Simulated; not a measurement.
# FeCo, PBEsol: a self-consistent calculation at fixed positions

Program: an electronic-structure code (development build), plane waves with its own PAW datasets. The cell is a known structure type with other elements put in, at an estimated volume, with no exact symmetry. It was generated, and needn't be a real material.

## Input

Lengths are in Å, energies in eV and positions fractional. Keys for the starting density, mixing and convergence are left out.

```yaml
crystal:
  lattice:
    - [3.77605116, 1.71232164, 1.72065058]
    - [1.95463467, 3.47428499, 1.70839511]
    - [1.87166523, 1.68987963, 3.56228971]
  atoms:
    - { symbol: Fe, position: [0.027828271, 0.993719603, 0.981524023], spin: 3.32, spin_axis: [0.0, 0.0, 1.0] }
    - { symbol: Co, position: [0.555668657, 0.514361319, 0.439373398], spin: 2.49, spin_axis: [0.86603, 0.0, 0.5] }
kpoints:
  mp_grid: { grid: [8, 8, 8], shift: [0.0, 0.0, 0.0] }
magnetization:
  noncollinear: true
  spin_orbit: false
scf:
  occupations: { method: fermi_dirac }
hamiltonian:
  pseudopotentials: { kind: paw }
  xc: pbesol
basis:
  ecutwfc: 420
```

## Result

The moments were held by a constraint that the input above leaves out: spin_locking {"lock_directions": true}.

- Free energy: -9541.4562 eV per cell, -4770.7281 eV per atom (its zero depends on the PAW datasets)
- Energy extrapolated to zero smearing: -9541.4077 eV per cell
- Valence electrons: 33
- k-points at the start of the run: 260
- Spin: spinor wavefunctions
- Total spin moment of the cell: about (1.4, 0.0, 3.3) μB

Electrons near each atom are the smooth valence density's integral over a sphere (radii in Å: Fe 1.40, Co 1.39). The spheres may overlap, only waves up to 11 Å⁻¹ are summed, and the values aren't ionic charges. The spin moments are the program's own, under a smooth weight round each atom that overlaps its neighbours', so an atom can show some of a neighbour's spin and they needn't add up to the total.

| Atom | Electrons | Spin moment (x, y, z), μB |
|---|---|---|
| Fe 1 | 15.85 | 0.00, 0.00, 2.45 |
| Co 2 | 16.82 | 1.35, 0.00, 0.81 |

Long-wave Fourier components of the smooth valence density, as its integral over the cell times exp(-iG·r), in electrons:

| h k l | d, Å | Re | Im |
|---|---|---|---|
| 1 1 1 | 4.128 | -1.09 | 0.59 |
| 0 0 1 | 2.233 | -0.49 | -2.80 |
| 1 0 0 | 2.232 | -0.69 | 1.97 |
| 1 1 0 | 2.161 | 18.1 | -5.53 |
| 0 1 0 | 2.136 | -1.15 | 1.26 |
| 1 0 1 | 2.082 | 18.5 | -0.20 |
| 0 1 1 | 2.067 | 17.8 | 4.13 |
| 2 2 2 | 2.064 | 18.3 | -1.48 |
| 2 1 1 | 1.874 | 15.9 | -5.07 |
| 1 1 2 | 1.813 | 15.7 | 3.47 |
| 1 2 1 | 1.754 | 15.6 | -1.10 |
| 2 2 1 | 1.702 | -0.23 | 2.81 |
| 2 1 2 | 1.667 | -1.16 | -0.30 |
| 1 2 2 | 1.612 | -0.98 | -0.86 |
